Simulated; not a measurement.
# V2ZnTe4, r2SCAN: a self-consistent calculation at fixed positions

Program: an electronic-structure code (development build), plane waves with its own PAW datasets. The cell is a known structure type with other elements put in, at an estimated volume. It was generated, and needn't be a real material.

## Input

Lengths are in Å, energies in eV and positions fractional. Keys for the starting density, mixing and convergence are left out.

```yaml
crystal:
  lattice:
    - [0.0, 5.92189517, 0.0]
    - [5.92189517, 0.0, 0.0]
    - [2.96094758, 2.96094758, -6.0310039]
  atoms:
    - { symbol: V, position: [0.5, 0.5, 0.0] }
    - { symbol: Zn, position: [0.0, 0.0, 0.0] }
    - { symbol: V, position: [0.75, 0.25, 0.5] }
    - { symbol: Te, position: [0.375, 0.375, 0.75] }
    - { symbol: Te, position: [0.625, 0.125, 0.25] }
    - { symbol: Te, position: [0.875, 0.875, 0.75] }
    - { symbol: Te, position: [0.125, 0.625, 0.25] }
kpoints:
  mp_grid: { grid: [4, 4, 3], shift: [0.0, 0.0, 0.0] }
magnetization:
  spin_polarized: false
scf:
  occupations: { method: fermi_dirac }
  lower_state_search: "off"
hamiltonian:
  pseudopotentials: { kind: paw }
  xc: r2scan
basis:
  ecutwfc: 500
```

## Result

- Free energy: -37139.3261 eV per cell, -5305.6180 eV per atom (its zero depends on the PAW datasets)
- Energy extrapolated to zero smearing: -37139.1312 eV per cell
- Valence electrons: 102
- k-points at the start of the run: 26
- Spin: not polarised

Electrons near each atom are the smooth valence density's integral over a sphere (radii in Å: V 1.40, Zn 1.40, Te 1.40). The spheres may overlap, only waves up to 11 Å⁻¹ are summed, and the values aren't ionic charges.

| Atom | Electrons |
|---|---|
| V 1 | 12.09 |
| Zn 2 | 11.38 |
| V 3 | 12.11 |
| Te 4 | 14.26 |
| Te 5 | 14.26 |
| Te 6 | 14.26 |
| Te 7 | 14.26 |

Long-wave Fourier components of the smooth valence density, as its integral over the cell times exp(-iG·r), in electrons:

| h k l | d, Å | Re | Im |
|---|---|---|---|
| 0 0 1 | 6.031 | 10.7 | 0.00 |
| 0 1 0 | 5.316 | -0.53 | -11.0 |
| 0 1 1 | 5.316 | -0.53 | 11.0 |
| 1 0 0 | 5.316 | -0.53 | 11.0 |
| 1 0 1 | 5.316 | -0.53 | -11.0 |
| 1 1 1 | 4.187 | 9.67 | 0.00 |
| 1 -1 0 | 4.187 | 9.67 | 0.00 |
| 1 1 0 | 3.440 | 27.1 | 42.0 |
| 1 1 2 | 3.440 | 27.1 | -42.0 |
| 1 -1 1 | 3.440 | 27.1 | 42.0 |
| 1 -1 -1 | 3.440 | 27.1 | -42.0 |
| 0 1 -1 | 3.326 | 0.00 | 8.82 |
| 1 0 -1 | 3.326 | 0.00 | -8.82 |
| 0 1 2 | 3.326 | 0.00 | -8.82 |

This state isn't known to be the ground state.
